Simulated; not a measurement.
# B4F8, a composed functional: a self-consistent calculation at fixed positions

Program: an electronic-structure code (development build), plane waves with its own PAW datasets. The cell is strained, with displaced atoms. It was generated, and needn't be a real material.

## Input

Lengths are in Å, energies in eV and positions fractional. Keys for the starting density, mixing and convergence are left out.

```yaml
crystal:
  lattice:
    - [5.534894, 0.057492, 0.018105]
    - [0.068433, 6.569282, 0.036306]
    - [-1.0383, 0.01525, 4.832112]
  atoms:
    - { symbol: B, position: [0.632729, 0.068897, 0.483463] }
    - { symbol: B, position: [0.878163, 0.556156, 0.017947] }
    - { symbol: B, position: [0.377264, 0.923194, 0.491542] }
    - { symbol: B, position: [0.108558, 0.446434, 0.982371] }
    - { symbol: F, position: [0.725858, 0.20575, 0.682398] }
    - { symbol: F, position: [0.785637, 0.696579, 0.82725] }
    - { symbol: F, position: [0.281293, 0.7966, 0.355096] }
    - { symbol: F, position: [0.227555, 0.294668, 0.172129] }
    - { symbol: F, position: [0.724831, 0.015213, 0.266416] }
    - { symbol: F, position: [0.768369, 0.532592, 0.238358] }
    - { symbol: F, position: [0.247493, 0.969336, 0.713194] }
    - { symbol: F, position: [0.244155, 0.469326, 0.795623] }
kpoints:
  mp_grid: { grid: [4, 3, 4], shift: [0.0, 0.0, 0.0] }
magnetization:
  spin_polarized: false
scf:
  occupations: { method: tetrahedron }
  lower_state_search: "off"
hamiltonian:
  pseudopotentials: { kind: paw }
  xc:
    exchange: { pbe: { weight: 1.0, kappa: 1.131, mu: 0.2726 } }
    correlation: lyp
basis:
  ecutwfc: 420
```

## Result

- Free energy: -7165.8139 eV per cell, -597.1512 eV per atom (its zero depends on the PAW datasets)
- Valence electrons: 68
- k-points at the start of the run: 26
- Spin: not polarised

Electrons near each atom are the smooth valence density's integral over a sphere (radii in Å: B 1.15, F 0.96). The spheres may overlap, only waves up to 11 Å⁻¹ are summed, and the values aren't ionic charges.

| Atom | Electrons |
|---|---|
| B 1 | 4.88 |
| B 2 | 5.15 |
| B 3 | 5.82 |
| B 4 | 4.98 |
| F 5 | 6.80 |
| F 6 | 6.82 |
| F 7 | 6.99 |
| F 8 | 6.77 |
| F 9 | 6.82 |
| F 10 | 6.79 |
| F 11 | 6.76 |
| F 12 | 6.83 |

Long-wave Fourier components of the smooth valence density, as its integral over the cell times exp(-iG·r), in electrons:

| h k l | d, Å | Re | Im |
|---|---|---|---|
| 0 1 0 | 6.568 | -0.30 | 0.65 |
| 1 0 0 | 5.414 | 0.39 | -0.04 |
| 0 0 1 | 4.835 | -0.41 | 0.19 |
| 1 1 0 | 4.225 | -8.33 | -0.07 |
| 1 -1 0 | 4.132 | -7.58 | -0.67 |
| 1 0 -1 | 4.046 | 3.86 | -0.63 |
| 0 1 1 | 3.914 | -13.3 | -2.01 |
| 0 1 -1 | 3.874 | -13.9 | -1.45 |
| 1 1 -1 | 3.457 | -10.3 | -0.34 |
| 1 -1 -1 | 3.433 | 8.98 | 1.51 |
| 1 0 1 | 3.284 | 9.40 | 1.80 |
| 0 2 0 | 3.284 | 6.56 | 0.65 |
| 1 1 1 | 2.963 | -14.7 | 5.17 |
| 1 -1 1 | 2.913 | 14.8 | 1.29 |

This state isn't known to be the ground state.
